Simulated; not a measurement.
# K4Cd8, a composed functional: a self-consistent calculation at fixed positions

Program: an electronic-structure code (development build), plane waves with its own PAW datasets. The cell is a known structure type with other elements put in, then strained and with its atoms displaced. It was generated, and needn't be a real material.

## Input

Lengths are in Å, energies in eV and positions fractional. Keys for the starting density, mixing and convergence are left out.

```yaml
crystal:
  lattice:
    - [3.234393, 5.457489, 0.047257]
    - [-3.351785, 5.525265, -0.065219]
    - [0.185203, -0.017076, 10.540968]
  atoms:
    - { symbol: K, position: [0.351681, 0.335707, 0.074226] }
    - { symbol: K, position: [0.656415, 0.657071, 0.578455] }
    - { symbol: K, position: [0.345409, 0.304839, 0.42651] }
    - { symbol: K, position: [0.657502, 0.668366, 0.931917] }
    - { symbol: Cd, position: [0.035018, 0.035958, 0.002778] }
    - { symbol: Cd, position: [0.00549, 0.014177, 0.507553] }
    - { symbol: Cd, position: [0.324907, 0.865569, 0.253896] }
    - { symbol: Cd, position: [0.145312, 0.228624, 0.764487] }
    - { symbol: Cd, position: [0.803191, 0.276957, 0.273734] }
    - { symbol: Cd, position: [0.672822, 0.178104, 0.716404] }
    - { symbol: Cd, position: [0.830452, 0.80547, 0.227358] }
    - { symbol: Cd, position: [0.186556, 0.610672, 0.753026] }
kpoints:
  mp_grid: { grid: [3, 3, 2], shift: [0.5, 0.5, 0.5] }
magnetization:
  spin_polarized: false
scf:
  occupations: { method: gaussian, width: 0.2699 }
  lower_state_search: "off"
hamiltonian:
  pseudopotentials: { kind: paw }
  xc:
    exchange: { pbe: { weight: 1.0, kappa: 0.984, mu: 0.2699 } }
    correlation: pbe
basis:
  ecutwfc: 420
```

## Result

- Free energy: -72594.6842 eV per cell, -6049.5570 eV per atom (its zero depends on the PAW datasets)
- Energy extrapolated to zero smearing: -72594.5528 eV per cell
- Valence electrons: 196
- k-points at the start of the run: 9
- Spin: not polarised

Electrons near each atom are the smooth valence density's integral over a sphere (radii in Å: K 1.40, Cd 1.40). The spheres may overlap, only waves up to 11 Å⁻¹ are summed, and the values aren't ionic charges.

| Atom | Electrons |
|---|---|
| K 1 | 7.85 |
| K 2 | 7.85 |
| K 3 | 7.86 |
| K 4 | 7.85 |
| Cd 5 | 18.67 |
| Cd 6 | 18.70 |
| Cd 7 | 18.67 |
| Cd 8 | 18.74 |
| Cd 9 | 18.70 |
| Cd 10 | 18.69 |
| Cd 11 | 18.66 |
| Cd 12 | 18.73 |

Long-wave Fourier components of the smooth valence density, as its integral over the cell times exp(-iG·r), in electrons:

| h k l | d, Å | Re | Im |
|---|---|---|---|
| 0 0 1 | 10.536 | -2.28 | 0.43 |
| 0 1 0 | 5.698 | 32.3 | -15.9 |
| 1 0 0 | 5.594 | 34.1 | -2.42 |
| 1 1 0 | 5.490 | 33.7 | -3.45 |
| 0 0 2 | 5.268 | -49.1 | -5.08 |
| 0 1 -1 | 5.079 | -24.0 | 23.0 |
| 1 0 1 | 4.999 | 22.4 | -3.36 |
| 0 1 1 | 4.948 | 20.3 | -12.9 |
| 1 0 -1 | 4.885 | -17.0 | -11.4 |
| 1 1 -1 | 4.875 | 10.2 | 1.26 |
| 1 1 1 | 4.864 | -25.9 | -10.8 |
| 0 1 -2 | 3.930 | 9.46 | 7.04 |
| 1 0 2 | 3.890 | 17.5 | -0.73 |
| 0 1 2 | 3.809 | 19.5 | -3.38 |

This state isn't known to be the ground state.
